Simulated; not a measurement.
# Dy3H8, PBE: a self-consistent calculation at fixed positions

Program: an electronic-structure code (development build), plane waves with its own PAW datasets. The cell is a crystal's, with a point defect. It was generated, and needn't be a real material.

## Input

Lengths are in Å, energies in eV and positions fractional. Keys for the starting density, mixing and convergence are left out.

```yaml
crystal:
  lattice:
    - [-2.546468, 5.107098, 2.630698]
    - [2.451904, -2.6168, 5.293335]
    - [2.606774, 2.621296, -0.075187]
  atoms:
    - { symbol: Dy, position: [0.994169, 0.972621, 0.019647] }
    - { symbol: Dy, position: [0.488444, 0.753485, 0.7403] }
    - { symbol: Dy, position: [0.494936, 0.238533, 0.24407] }
    - { symbol: H, position: [0.096079, 0.185589, 0.471591] }
    - { symbol: H, position: [0.099488, 0.652552, 0.017796] }
    - { symbol: H, position: [0.600702, 0.947797, 0.180262] }
    - { symbol: H, position: [0.66313, 0.485724, 0.726645] }
    - { symbol: H, position: [0.368912, 0.542382, 0.330771] }
    - { symbol: H, position: [0.378824, 0.064564, 0.86435] }
    - { symbol: H, position: [0.887821, 0.305087, 0.008275] }
    - { symbol: H, position: [0.908355, 0.804099, 0.628051] }
kpoints:
  mp_grid: { grid: [3, 3, 5], shift: [0.5, 0.5, 0.5] }
magnetization:
  spin_polarized: false
scf:
  occupations: { method: fermi_dirac }
  lower_state_search: "off"
hamiltonian:
  pseudopotentials: { kind: paw }
  xc: pbe
basis:
  ecutwfc: 420
```

## Result

- Free energy: -31933.8193 eV per cell, -2903.0745 eV per atom (its zero depends on the PAW datasets)
- Energy extrapolated to zero smearing: -31932.7145 eV per cell
- Valence electrons: 68
- k-points at the start of the run: 23
- Spin: not polarised

Electrons near each atom are the smooth valence density's integral over a sphere (radii in Å: Dy 1.40, H 0.66). The spheres may overlap, only waves up to 11 Å⁻¹ are summed, and the values aren't ionic charges.

| Atom | Electrons |
|---|---|
| Dy 1 | 17.90 |
| Dy 2 | 17.87 |
| Dy 3 | 17.89 |
| H 4 | 0.63 |
| H 5 | 0.60 |
| H 6 | 0.71 |
| H 7 | 0.63 |
| H 8 | 0.66 |
| H 9 | 0.72 |
| H 10 | 0.58 |
| H 11 | 0.67 |

Long-wave Fourier components of the smooth valence density, as its integral over the cell times exp(-iG·r), in electrons:

| h k l | d, Å | Re | Im |
|---|---|---|---|
| 0 1 0 | 6.329 | 18.5 | 3.05 |
| 1 0 0 | 5.972 | -16.6 | -1.11 |
| 1 -1 0 | 4.675 | 13.4 | -2.22 |
| 1 1 0 | 4.075 | 13.5 | 2.81 |
| 0 0 1 | 3.547 | 14.2 | -1.46 |
| 1 0 1 | 3.512 | 13.6 | -0.35 |
| 1 -1 1 | 3.176 | -13.8 | -5.08 |
| 0 2 0 | 3.165 | -13.0 | 2.40 |
| 0 1 1 | 3.099 | -12.7 | -1.41 |
| 0 1 -1 | 3.090 | 38.4 | 3.12 |
| 2 0 0 | 2.986 | 38.7 | 3.67 |
| 1 1 1 | 2.975 | 37.8 | 4.18 |
| 1 -2 0 | 2.969 | 36.2 | -3.83 |
| 2 -1 0 | 2.856 | 14.6 | -1.18 |

This state isn't known to be the ground state.
